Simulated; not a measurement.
# Sn8Ge4B, a composed functional: a self-consistent calculation at fixed positions

Program: an electronic-structure code (development build), plane waves with its own PAW datasets. The cell is a crystal's, with a point defect. It was generated, and needn't be a real material.

## Input

Lengths are in Å, energies in eV and positions fractional. Keys for the starting density, mixing and convergence are left out.

```yaml
crystal:
  lattice:
    - [4.227792, -0.025749, -0.009483]
    - [2.17242, -7.891155, -4.20532]
    - [0.018609, 0.011409, -8.423384]
  atoms:
    - { symbol: Sn, position: [0.446342, 0.092334, 0.342835] }
    - { symbol: Sn, position: [0.441224, 0.106923, 0.819452] }
    - { symbol: Sn, position: [0.511107, 0.892584, 0.177712] }
    - { symbol: Sn, position: [0.556231, 0.895376, 0.681721] }
    - { symbol: Sn, position: [0.756348, 0.506563, 0.140077] }
    - { symbol: Sn, position: [0.737408, 0.502257, 0.625678] }
    - { symbol: Sn, position: [0.268483, 0.502921, 0.390404] }
    - { symbol: Sn, position: [0.223482, 0.499798, 0.889199] }
    - { symbol: Ge, position: [0.103394, 0.789251, 0.476961] }
    - { symbol: Ge, position: [0.085361, 0.791656, 0.979304] }
    - { symbol: Ge, position: [0.929351, 0.18641, 0.034129] }
    - { symbol: Ge, position: [0.900639, 0.188351, 0.535414] }
    - { symbol: B, position: [0.996596, 0.068289, 0.822835] }
kpoints:
  mp_grid: { grid: [5, 3, 3], shift: [0.0, 0.0, 0.0] }
magnetization:
  spin_polarized: false
scf:
  occupations: { method: fermi_dirac }
  lower_state_search: "off"
hamiltonian:
  pseudopotentials: { kind: paw }
  xc:
    exchange: { pbe: { weight: 1.0, kappa: 1.072, mu: 0.2222 } }
    correlation: { pbe: { weight: 1.0, beta: 0.0701 } }
basis:
  ecutwfc: 420
```

## Result

- Free energy: -65577.9752 eV per cell, -5044.4596 eV per atom (its zero depends on the PAW datasets)
- Energy extrapolated to zero smearing: -65577.8598 eV per cell
- Valence electrons: 171
- k-points at the start of the run: 23
- Spin: not polarised

Electrons near each atom are the smooth valence density's integral over a sphere (radii in Å: Sn 1.40, Ge 1.40, B 1.15). The spheres may overlap, only waves up to 11 Å⁻¹ are summed, and the values aren't ionic charges.

| Atom | Electrons |
|---|---|
| Sn 1 | 12.35 |
| Sn 2 | 12.70 |
| Sn 3 | 12.30 |
| Sn 4 | 12.41 |
| Sn 5 | 12.22 |
| Sn 6 | 12.24 |
| Sn 7 | 12.25 |
| Sn 8 | 12.20 |
| Ge 9 | 12.73 |
| Ge 10 | 12.90 |
| Ge 11 | 12.73 |
| Ge 12 | 12.91 |
| B 13 | 3.04 |

Long-wave Fourier components of the smooth valence density, as its integral over the cell times exp(-iG·r), in electrons:

| h k l | d, Å | Re | Im |
|---|---|---|---|
| 0 1 0 | 7.883 | 8.78 | 1.80 |
| 0 0 1 | 7.438 | -0.99 | 2.64 |
| 0 1 1 | 7.421 | 3.98 | 3.50 |
| 0 1 -1 | 4.465 | -1.90 | -2.34 |
| 0 2 1 | 4.453 | 0.74 | 0.40 |
| 0 1 2 | 4.212 | -2.19 | 1.99 |
| 1 1 0 | 4.096 | -1.60 | -2.87 |
| 1 0 0 | 4.071 | 1.19 | -3.72 |
| 0 2 0 | 3.942 | 17.0 | -7.26 |
| 1 1 1 | 3.785 | -5.69 | -2.59 |
| 1 0 -1 | 3.772 | 8.13 | -4.24 |
| 0 0 2 | 3.719 | 18.6 | -0.59 |
| 0 2 2 | 3.710 | -16.0 | -1.29 |
| 1 2 1 | 3.425 | 3.45 | -2.18 |

This state isn't known to be the ground state.
